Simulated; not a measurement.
# BiSiCs2Cl6, PBE: a self-consistent calculation at fixed positions

Program: an electronic-structure code (development build), plane waves with its own PAW datasets. The cell is a crystal's, with a point defect. It was generated, and needn't be a real material.

## Input

Lengths are in Å, energies in eV and positions fractional. Keys for the starting density, mixing and convergence are left out.

```yaml
crystal:
  lattice:
    - [-0.131732, 5.522649, 5.421502]
    - [5.321037, 0.055836, 5.233935]
    - [5.365318, 5.379362, 0.011555]
  atoms:
    - { symbol: Bi, position: [0.006229, 0.985987, 7.4e-05] }
    - { symbol: Si, position: [0.482241, 0.498386, 0.531239] }
    - { symbol: Cs, position: [0.722122, 0.74673, 0.777585] }
    - { symbol: Cs, position: [0.250573, 0.242775, 0.25742] }
    - { symbol: Cl, position: [0.749733, 0.745125, 0.266896] }
    - { symbol: Cl, position: [0.261845, 0.239169, 0.736984] }
    - { symbol: Cl, position: [0.258231, 0.777079, 0.729725] }
    - { symbol: Cl, position: [0.749039, 0.258753, 0.229513] }
    - { symbol: Cl, position: [0.761066, 0.244158, 0.748645] }
    - { symbol: Cl, position: [0.263076, 0.783244, 0.205631] }
kpoints:
  mp_grid: { grid: [3, 3, 3], shift: [0.5, 0.5, 0.5] }
magnetization:
  spin_polarized: false
scf:
  occupations: { method: fermi_dirac }
  lower_state_search: "off"
hamiltonian:
  pseudopotentials: { kind: paw }
  xc: pbe
basis:
  ecutwfc: 420
```

## Result

- Free energy: -30861.9806 eV per cell, -3086.1981 eV per atom (its zero depends on the PAW datasets)
- Energy extrapolated to zero smearing: -30861.9163 eV per cell
- Valence electrons: 79
- k-points at the start of the run: 14
- Spin: not polarised

Electrons near each atom are the smooth valence density's integral over a sphere (radii in Å: Bi 1.40, Si 1.40, Cs 1.40, Cl 1.28). The spheres may overlap, only waves up to 11 Å⁻¹ are summed, and the values aren't ionic charges.

| Atom | Electrons |
|---|---|
| Bi 1 | 12.74 |
| Si 2 | 2.70 |
| Cs 3 | 6.68 |
| Cs 4 | 6.68 |
| Cl 5 | 6.21 |
| Cl 6 | 6.22 |
| Cl 7 | 6.24 |
| Cl 8 | 6.19 |
| Cl 9 | 6.20 |
| Cl 10 | 6.24 |

Long-wave Fourier components of the smooth valence density, as its integral over the cell times exp(-iG·r), in electrons:

| h k l | d, Å | Re | Im |
|---|---|---|---|
| 1 0 0 | 6.396 | 7.56 | -0.79 |
| 1 1 1 | 6.191 | 11.8 | 0.75 |
| 0 0 1 | 6.173 | 11.0 | 0.62 |
| 0 1 0 | 6.103 | 12.0 | 0.81 |
| 1 0 1 | 5.420 | 13.6 | -0.48 |
| 0 1 1 | 5.406 | 13.4 | 2.42 |
| 1 1 0 | 5.317 | 13.2 | -4.09 |
| 2 1 1 | 3.867 | 10.9 | 1.96 |
| 1 -1 0 | 3.857 | 10.8 | -2.31 |
| 1 0 -1 | 3.854 | 10.5 | 1.47 |
| 1 1 2 | 3.799 | 10.8 | -3.20 |
| 1 2 1 | 3.731 | 10.6 | 1.24 |
| 0 1 -1 | 3.728 | 10.6 | 1.65 |
| 2 0 1 | 3.320 | 6.89 | -0.70 |

This state isn't known to be the ground state.
